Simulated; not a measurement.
# Bi2LaIO4, r2SCAN: a self-consistent calculation at fixed positions

Program: an electronic-structure code (development build), plane waves with its own PAW datasets. The cell is a known structure type with other elements put in, then strained and with its atoms displaced. It was generated, and needn't be a real material.

## Input

Lengths are in Å, energies in eV and positions fractional. Keys for the starting density, mixing and convergence are left out.

```yaml
crystal:
  lattice:
    - [4.11802, 0.084365, 0.093344]
    - [0.084365, 4.122186, 0.055602]
    - [0.227466, 0.135494, 9.481648]
  atoms:
    - { symbol: Bi, position: [0.493191, 0.500541, 0.740361] }
    - { symbol: Bi, position: [0.498791, 0.5062, 0.263004] }
    - { symbol: La, position: [0.998614, 0.993129, 0.003677] }
    - { symbol: I, position: [0.019967, 0.985078, 0.49937] }
    - { symbol: O, position: [0.506508, 0.996783, 0.852883] }
    - { symbol: O, position: [0.995444, 0.500409, 0.85168] }
    - { symbol: O, position: [0.510738, 0.994693, 0.14227] }
    - { symbol: O, position: [0.003049, 0.487781, 0.145602] }
kpoints:
  mp_grid: { grid: [5, 5, 2], shift: [0.5, 0.0, 0.5] }
magnetization:
  spin_polarized: false
scf:
  occupations: { method: cold, width: 0.1143 }
  lower_state_search: "off"
hamiltonian:
  pseudopotentials: { kind: paw }
  xc: r2scan
basis:
  ecutwfc: 500
```

## Result

- Free energy: -40894.6240 eV per cell, -5111.8280 eV per atom (its zero depends on the PAW datasets)
- Energy extrapolated to zero smearing: -40894.6240 eV per cell
- Valence electrons: 82
- k-points at the start of the run: 25
- Spin: not polarised

Electrons near each atom are the smooth valence density's integral over a sphere (radii in Å: Bi 1.40, La 1.40, I 1.40, O 0.95). The spheres may overlap, only waves up to 11 Å⁻¹ are summed, and the values aren't ionic charges.

| Atom | Electrons |
|---|---|
| Bi 1 | 12.57 |
| Bi 2 | 12.54 |
| La 3 | 8.24 |
| I 4 | 15.12 |
| O 5 | 5.67 |
| O 6 | 5.67 |
| O 7 | 5.68 |
| O 8 | 5.67 |

Long-wave Fourier components of the smooth valence density, as the integral over the cell of the density times exp(-iG·r), in electrons:

| h k l | d, Å | Re | Im |
|---|---|---|---|
| 0 0 1 | 9.472 | 6.07 | -0.08 |
| 0 0 2 | 4.736 | -7.00 | 0.12 |
| 0 1 0 | 4.119 | -1.39 | 1.77 |
| 1 0 0 | 4.112 | -1.42 | -1.42 |
| 1 0 1 | 3.837 | -4.74 | 1.73 |
| 0 1 1 | 3.814 | -4.71 | -1.16 |
| 0 1 -1 | 3.741 | -4.81 | -0.80 |
| 1 0 -1 | 3.710 | -5.15 | 2.17 |
| 1 0 2 | 3.178 | 31.0 | -1.46 |
| 0 0 3 | 3.157 | -19.9 | -1.18 |
| 0 1 2 | 3.149 | 31.0 | 0.40 |
| 0 1 -2 | 3.068 | 30.9 | 1.33 |
| 1 0 -2 | 3.037 | 29.8 | -0.59 |
| 1 1 0 | 2.970 | 11.3 | -0.18 |

This state isn't known to be the ground state.
